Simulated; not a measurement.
# CsZrCl3, r2SCAN: a self-consistent calculation at fixed positions

Program: an electronic-structure code (development build), plane waves with its own PAW datasets. The cell is a known structure type with other elements put in, at an estimated volume. It was generated, and needn't be a real material.

## Input

Lengths are in Å, energies in eV and positions fractional. Keys for the starting density, mixing and convergence are left out.

```yaml
crystal:
  lattice:
    - [5.340473, 0.0, 0.0]
    - [0.0, 5.340473, 0.0]
    - [0.0, 0.0, 5.3701]
  atoms:
    - { symbol: Cs, position: [0.0, 0.0, 0.0] }
    - { symbol: Zr, position: [0.5, 0.5, 0.512] }
    - { symbol: Cl, position: [0.5, 0.5, 0.974] }
    - { symbol: Cl, position: [0.0, 0.5, 0.5] }
    - { symbol: Cl, position: [0.5, 0.0, 0.5] }
kpoints:
  mp_grid: { grid: [4, 4, 4], shift: [0.5, 0.5, 0.5] }
magnetization:
  spin_polarized: false
scf:
  occupations: { method: fermi_dirac }
  lower_state_search: "off"
hamiltonian:
  pseudopotentials: { kind: paw }
  xc: r2scan
basis:
  ecutwfc: 500
```

## Result

- Free energy: -13140.4868 eV per cell, -2628.0974 eV per atom (its zero depends on the PAW datasets)
- Energy extrapolated to zero smearing: -13140.4168 eV per cell
- Valence electrons: 42
- k-points at the start of the run: 6
- Spin: not polarised

Electrons near each atom are the smooth valence density's integral over a sphere (radii in Å: Cs 1.40, Zr 1.40, Cl 1.28). The spheres may overlap, only waves up to 11 Å⁻¹ are summed, and the values aren't ionic charges.

| Atom | Electrons |
|---|---|
| Cs 1 | 6.67 |
| Zr 2 | 9.95 |
| Cl 3 | 6.28 |
| Cl 4 | 6.26 |
| Cl 5 | 6.26 |

Long-wave Fourier components of the smooth valence density, as its integral over the cell times exp(-iG·r), in electrons:

| h k l | d, Å | Re | Im |
|---|---|---|---|
| 0 0 1 | 5.370 | -8.88 | 1.65 |
| 0 1 0 | 5.340 | -8.80 | 0.00 |
| 1 0 0 | 5.340 | -8.80 | 0.00 |
| 0 1 1 | 3.787 | 7.15 | -1.34 |
| 0 1 -1 | 3.787 | 7.15 | 1.34 |
| 1 0 1 | 3.787 | 7.15 | -1.34 |
| 1 0 -1 | 3.787 | 7.15 | 1.34 |
| 1 1 0 | 3.776 | 7.08 | 0.00 |
| 1 -1 0 | 3.776 | 7.08 | 0.00 |
| 1 1 1 | 3.089 | 8.01 | 1.10 |
| 1 1 -1 | 3.089 | 8.01 | -1.10 |
| 1 -1 1 | 3.089 | 8.01 | 1.10 |
| 1 -1 -1 | 3.089 | 8.01 | -1.10 |
| 0 0 2 | 2.685 | 16.0 | 0.17 |

This state isn't known to be the ground state.
